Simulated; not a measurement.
# Tb3Mn3SiGa2, PBE: a self-consistent calculation at fixed positions

Program: an electronic-structure code (development build), plane waves with its own PAW datasets. The cell is disordered. It was generated, and needn't be a real material.

## Input

Lengths are in Å, energies in eV and positions fractional. Keys for the starting density, mixing and convergence are left out.

```yaml
crystal:
  lattice:
    - [5.506875, 0.52256, 1.395752]
    - [-0.332867, 6.309097, -0.854711]
    - [-0.143815, 0.419807, 5.646805]
  atoms:
    - { symbol: Tb, position: [0.553699, 0.541493, 0.513265] }
    - { symbol: Tb, position: [0.47199, 0.285748, 0.013858] }
    - { symbol: Tb, position: [0.990275, 0.526556, 0.924655] }
    - { symbol: Mn, position: [0.838512, 0.029736, 0.179608] }
    - { symbol: Mn, position: [0.380427, 0.917823, 0.311703] }
    - { symbol: Mn, position: [0.063753, 0.277342, 0.447884] }
    - { symbol: Si, position: [0.628353, 0.001857, 0.611757] }
    - { symbol: Ga, position: [0.194031, 0.932868, 0.824242] }
    - { symbol: Ga, position: [0.97761, 0.780198, 0.524004] }
kpoints:
  mp_grid: { grid: [3, 3, 3], shift: [0.0, 0.0, 0.5] }
magnetization:
  spin_polarized: false
scf:
  occupations: { method: fermi_dirac }
  lower_state_search: "off"
hamiltonian:
  pseudopotentials: { kind: paw }
  xc: pbe
basis:
  ecutwfc: 420
```

## Result

- Free energy: -49709.9205 eV per cell, -5523.3245 eV per atom (its zero depends on the PAW datasets)
- Energy extrapolated to zero smearing: -49708.6171 eV per cell
- Valence electrons: 132
- k-points at the start of the run: 14
- Spin: not polarised

Electrons near each atom are the smooth valence density's integral over a sphere (radii in Å: Tb 1.40, Mn 1.40, Si 1.40, Ga 1.40). The spheres may overlap, only waves up to 11 Å⁻¹ are summed, and the values aren't ionic charges.

| Atom | Electrons |
|---|---|
| Tb 1 | 16.91 |
| Tb 2 | 17.01 |
| Tb 3 | 16.89 |
| Mn 4 | 14.25 |
| Mn 5 | 14.29 |
| Mn 6 | 14.08 |
| Si 7 | 3.41 |
| Ga 8 | 12.10 |
| Ga 9 | 12.23 |

Long-wave Fourier components of the smooth valence density, as its integral over the cell times exp(-iG·r), in electrons:

| h k l | d, Å | Re | Im |
|---|---|---|---|
| 0 1 0 | 6.363 | 2.99 | -2.06 |
| 1 0 0 | 5.556 | 8.07 | -6.64 |
| 0 0 1 | 5.507 | -6.07 | -7.67 |
| 1 0 1 | 4.449 | 6.96 | 7.99 |
| 0 1 -1 | 4.298 | 10.5 | 1.47 |
| 1 1 0 | 4.230 | 2.63 | -0.64 |
| 1 -1 0 | 4.141 | 2.30 | -15.9 |
| 0 1 1 | 4.041 | -6.24 | -32.2 |
| 1 -1 1 | 3.704 | 2.31 | -15.4 |
| 1 1 1 | 3.590 | -8.18 | 23.3 |
| 1 0 -1 | 3.531 | -6.92 | -9.74 |
| 0 2 0 | 3.181 | 15.1 | 14.5 |
| 1 1 -1 | 3.160 | -6.84 | 23.9 |
| 1 -1 -1 | 3.019 | -35.7 | -12.8 |

This state isn't known to be the ground state.
